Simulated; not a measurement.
# TeIBi, a composed functional: a self-consistent calculation at fixed positions

Program: an electronic-structure code (development build), plane waves with its own PAW datasets. The cell matches entry 1523008 of the Crystallography Open Database, at 1.018 times its volume per atom.

## Input

Lengths are in Å, energies in eV and positions fractional. Keys for the starting density, mixing and convergence are left out.

```yaml
crystal:
  lattice:
    - [4.372505, 0.0, 0.0]
    - [-2.186253, 3.786704, 0.0]
    - [0.0, 0.0, 6.876685]
  atoms:
    - { symbol: Te, position: [0.6667, 0.3333, 0.4227] }
    - { symbol: I, position: [0.3333, 0.6667, 0.7214] }
    - { symbol: Bi, position: [0.0, 0.0, 0.0] }
kpoints:
  mp_grid: { grid: [5, 5, 3], shift: [0.0, 0.0, 0.0] }
magnetization:
  spin_polarized: false
scf:
  occupations: { method: fermi_dirac }
  lower_state_search: "off"
hamiltonian:
  pseudopotentials: { kind: paw }
  xc:
    exchange: { pbe: { weight: 1.0, kappa: 0.757, mu: 0.2425 } }
    correlation: { pbe: { weight: 1.0, beta: 0.031 } }
basis:
  ecutwfc: 420
```

## Result

- Free energy: -27035.8439 eV per cell, -9011.9480 eV per atom (its zero depends on the PAW datasets)
- Energy extrapolated to zero smearing: -27035.8122 eV per cell
- Valence electrons: 48
- k-points at the start of the run: 24
- Spin: not polarised

Electrons near each atom are the smooth valence density's integral over a sphere (radii in Å: Te 1.40, I 1.40, Bi 1.40). The spheres may overlap, only waves up to 11 Å⁻¹ are summed, and the values aren't ionic charges.

| Atom | Electrons |
|---|---|
| Te 1 | 13.97 |
| I 2 | 15.00 |
| Bi 3 | 12.64 |

Long-wave Fourier components of the smooth valence density, as its integral over the cell times exp(-iG·r), in electrons:

| h k l | d, Å | Re | Im |
|---|---|---|---|
| 0 0 1 | 6.877 | -2.40 | 8.12 |
| 0 1 0 | 3.787 | -1.87 | 0.67 |
| 1 0 0 | 3.787 | -1.87 | -0.67 |
| 1 -1 0 | 3.787 | -1.88 | 0.67 |
| 0 0 2 | 3.438 | 4.35 | 4.83 |
| 0 1 1 | 3.317 | 0.69 | 3.14 |
| 0 1 -1 | 3.317 | 27.5 | 9.11 |
| 1 0 1 | 3.317 | 27.5 | -9.11 |
| 1 0 -1 | 3.317 | 0.69 | -3.14 |
| 1 -1 1 | 3.317 | 0.70 | 3.13 |
| 1 -1 -1 | 3.317 | 27.5 | 9.11 |
| 0 1 2 | 2.546 | 16.5 | -12.7 |
| 0 1 -2 | 2.546 | -0.02 | -9.17 |
| 1 0 2 | 2.546 | -0.02 | 9.17 |

This state isn't known to be the ground state.
